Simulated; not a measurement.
# Cs2MoBr5, PBE with spin-orbit coupling: a self-consistent calculation at fixed positions

Program: an electronic-structure code (development build), plane waves with its own PAW datasets. The cell is a crystal's, with a point defect. It was generated, and needn't be a real material.

## Input

Lengths are in Å, energies in eV and positions fractional. Keys for the starting density, mixing and convergence are left out.

```yaml
crystal:
  lattice:
    - [0.155812, 5.0738, 5.283758]
    - [5.366687, 0.01273, 5.42684]
    - [5.399955, 5.25015, -0.020538]
  atoms:
    - { symbol: Cs, position: [0.272821, 0.249403, 0.263158] }
    - { symbol: Cs, position: [0.745008, 0.757169, 0.774796] }
    - { symbol: Mo, position: [0.987468, 0.002257, 0.004842] }
    - { symbol: Br, position: [0.245135, 0.740234, 0.26279] }
    - { symbol: Br, position: [0.220148, 0.776871, 0.762653] }
    - { symbol: Br, position: [0.733608, 0.262694, 0.760579] }
    - { symbol: Br, position: [0.212671, 0.216179, 0.776921] }
    - { symbol: Br, position: [0.794345, 0.746687, 0.237673] }
kpoints:
  mp_grid: { grid: [3, 3, 3], shift: [0.0, 0.0, 0.5] }
magnetization:
  noncollinear: true
  spin_orbit: true
scf:
  occupations: { method: fermi_dirac }
hamiltonian:
  pseudopotentials: { kind: paw_fr }
  xc: pbe
basis:
  ecutwfc: 420
```

## Result

- Free energy: -30232.3781 eV per cell, -3779.0473 eV per atom (its zero depends on the PAW datasets)
- Energy extrapolated to zero smearing: -30232.2089 eV per cell
- Valence electrons: 67
- k-points at the start of the run: 14
- Spin: spinor wavefunctions, with every site's spin moment under 0.01 μB

Electrons near each atom are the smooth valence density's integral over a sphere (radii in Å: Cs 1.40, Mo 1.40, Br 1.40). The spheres may overlap, only waves up to 11 Å⁻¹ are summed, and the values aren't ionic charges.

| Atom | Electrons |
|---|---|
| Cs 1 | 6.69 |
| Cs 2 | 6.69 |
| Mo 3 | 12.67 |
| Br 4 | 6.09 |
| Br 5 | 6.13 |
| Br 6 | 6.11 |
| Br 7 | 6.23 |
| Br 8 | 6.18 |

Long-wave Fourier components of the smooth valence density, as its integral over the cell times exp(-iG·r), in electrons:

| h k l | d, Å | Re | Im |
|---|---|---|---|
| 0 0 1 | 6.180 | 14.1 | 5.35 |
| 1 1 1 | 6.144 | 15.4 | 6.31 |
| 0 1 0 | 6.121 | 13.4 | 5.77 |
| 1 0 0 | 5.905 | 14.0 | -4.77 |
| 1 1 0 | 5.362 | 5.14 | 1.43 |
| 0 1 1 | 5.302 | 15.5 | 2.42 |
| 1 0 1 | 5.151 | 4.32 | 2.56 |
| 1 2 1 | 3.816 | 14.6 | -2.14 |
| 0 1 -1 | 3.775 | 6.07 | -1.16 |
| 1 1 2 | 3.764 | 13.6 | -1.24 |
| 1 0 -1 | 3.726 | 14.4 | 1.32 |
| 2 1 1 | 3.657 | 6.18 | -1.15 |
| 1 -1 0 | 3.629 | 13.5 | -2.51 |
| 1 2 0 | 3.257 | 5.54 | 3.00 |

A later search on this cell and these settings reached a state 97 meV per atom lower, so the state above isn't the ground state.
